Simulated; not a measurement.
# Mn2C2O6, PBE +U: a self-consistent calculation at fixed positions

Program: an electronic-structure code (development build), plane waves with its own PAW datasets. The cell matches entry 9000097 of the Crystallography Open Database, at 0.966 times its volume per atom.

## Input

Lengths are in Å, energies in eV and positions fractional. Keys for the starting density, mixing and convergence are left out.

```yaml
crystal:
  lattice:
    - [2.36137423, 1.36334006, 5.16192422]
    - [-2.36137423, 1.36334006, 5.16192422]
    - [0.0, -2.72668012, 5.16192422]
  atoms:
    - { symbol: Mn, position: [0.0, 0.0, 0.0] }
    - { symbol: Mn, position: [0.5, 0.5, 0.5] }
    - { symbol: C, position: [0.25, 0.25, 0.25] }
    - { symbol: C, position: [0.75, 0.75, 0.75] }
    - { symbol: O, position: [0.5192, 0.9808, 0.25] }
    - { symbol: O, position: [0.25, 0.5192, 0.9808] }
    - { symbol: O, position: [0.9808, 0.25, 0.5192] }
    - { symbol: O, position: [0.4808, 0.0192, 0.75] }
    - { symbol: O, position: [0.75, 0.4808, 0.0192] }
    - { symbol: O, position: [0.0192, 0.75, 0.4808] }
kpoints:
  mp_grid: { grid: [5, 5, 5], shift: [0.5, 0.5, 0.5] }
magnetization:
  spin_polarized: true
scf:
  occupations: { method: fermi_dirac }
hamiltonian:
  pseudopotentials: { kind: paw }
  xc: pbe
  hubbard:
    projectors: all-electron-ortho-atomic
    sites: [{ species: Mn, l: d, u: 2.99, j: 0.81 }]
basis:
  ecutwfc: 420
```

## Result

- Free energy: -11702.7249 eV per cell, -1170.2725 eV per atom (its zero depends on the PAW datasets)
- Energy extrapolated to zero smearing: -11702.7249 eV per cell
- Valence electrons: 74
- k-points at the start of the run: 63 (the crystal's symmetry wasn't imposed)
- Spin: collinear
- Total spin moment of the cell: about 0.0 μB

Electrons near each atom are the smooth valence density's integral over a sphere (radii in Å: Mn 1.40, C 1.06, O 0.95). The spheres may overlap, only waves up to 11 Å⁻¹ are summed, and the values aren't ionic charges. The spin moments are the program's own, from other spheres that don't overlap.

| Atom | Electrons | Spin moment, μB |
|---|---|---|
| Mn 1 | 14.11 | -4.21 |
| Mn 2 | 14.11 | 4.21 |
| C 3 | 6.16 | 0.00 |
| C 4 | 6.16 | 0.00 |
| O 5 | 6.02 | 0.00 |
| O 6 | 6.02 | 0.00 |
| O 7 | 6.02 | 0.00 |
| O 8 | 6.02 | 0.00 |
| O 9 | 6.02 | 0.00 |
| O 10 | 6.02 | 0.00 |

Long-wave Fourier components of the smooth valence density, as its integral over the cell times exp(-iG·r), in electrons:

| h k l | d, Å | Re | Im |
|---|---|---|---|
| 1 1 0 | 3.616 | 10.4 | 0.00 |
| 0 1 1 | 3.616 | 10.4 | 0.00 |
| 1 0 1 | 3.616 | 10.4 | 0.00 |
| 1 1 2 | 2.812 | 30.1 | 0.00 |
| 2 1 1 | 2.812 | 30.1 | 0.00 |
| 1 2 1 | 2.812 | 30.1 | 0.00 |
| 2 2 2 | 2.581 | -8.76 | 0.00 |
| 0 1 -1 | 2.361 | 11.5 | 0.00 |
| 1 0 -1 | 2.361 | 11.5 | 0.00 |
| 1 -1 0 | 2.361 | 11.5 | 0.00 |
| 2 1 0 | 2.147 | 14.9 | 0.00 |
| 0 1 2 | 2.147 | -14.9 | 0.00 |
| 1 0 2 | 2.147 | 14.9 | 0.00 |
| 1 2 0 | 2.147 | -14.9 | 0.00 |

This state isn't known to be the ground state.
